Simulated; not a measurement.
# Sn3Ho, a composed functional: a self-consistent calculation at fixed positions

Program: an electronic-structure code (development build), plane waves with its own PAW datasets. The cell is a crystal's, with a point defect. It was generated, and needn't be a real material.

## Input

Lengths are in Å, energies in eV and positions fractional. Keys for the starting density, mixing and convergence are left out.

```yaml
crystal:
  lattice:
    - [4.706265, -0.069996, 0.035182]
    - [-0.069996, 4.749374, 0.029335]
    - [0.035182, 0.029335, 4.699431]
  atoms:
    - { symbol: Sn, position: [0.98463, 0.997709, 0.014765] }
    - { symbol: Sn, position: [0.016188, 0.488587, 0.479638] }
    - { symbol: Ho, position: [0.522278, 0.000972, 0.487862] }
    - { symbol: Sn, position: [0.512014, 0.494152, 0.004863] }
kpoints:
  mp_grid: { grid: [4, 4, 4], shift: [0.0, 0.0, 0.0] }
magnetization:
  spin_polarized: false
scf:
  occupations: { method: fermi_dirac, width: 0.1106 }
  lower_state_search: "off"
hamiltonian:
  pseudopotentials: { kind: paw }
  xc: { exchange: { rpbe: 0.48, b88: 0.52 }, correlation: pbe }
basis:
  ecutwfc: 420
```

## Result

- Free energy: -29457.0888 eV per cell, -7364.2722 eV per atom (its zero depends on the PAW datasets)
- Energy extrapolated to zero smearing: -29456.7219 eV per cell
- Valence electrons: 63
- k-points at the start of the run: 36
- Spin: not polarised

Electrons near each atom are the smooth valence density's integral over a sphere (radii in Å: Sn 1.40, Ho 1.40). The spheres may overlap, only waves up to 11 Å⁻¹ are summed, and the values aren't ionic charges.

| Atom | Electrons |
|---|---|
| Sn 1 | 12.22 |
| Sn 2 | 12.21 |
| Ho 3 | 18.98 |
| Sn 4 | 12.21 |

Long-wave Fourier components of the smooth valence density, as its integral over the cell times exp(-iG·r), in electrons:

| h k l | d, Å | Re | Im |
|---|---|---|---|
| 0 1 0 | 4.747 | 6.24 | -1.14 |
| 1 0 0 | 4.704 | -6.10 | 3.16 |
| 0 0 1 | 4.699 | -6.10 | -4.04 |
| 1 -1 0 | 3.393 | -5.47 | 3.25 |
| 0 1 1 | 3.361 | -5.80 | -0.02 |
| 1 0 1 | 3.350 | 5.65 | -0.18 |
| 0 1 -1 | 3.318 | -5.58 | 1.07 |
| 1 0 -1 | 3.299 | 5.31 | 0.93 |
| 1 1 0 | 3.293 | -5.46 | 3.01 |
| 1 -1 1 | 2.753 | 35.2 | -2.22 |
| 1 -1 -1 | 2.748 | 34.5 | -4.20 |
| 1 1 1 | 2.722 | 34.8 | -0.54 |
| 1 1 -1 | 2.672 | 33.8 | -2.49 |
| 0 2 0 | 2.374 | 30.5 | 1.43 |

This state isn't known to be the ground state.
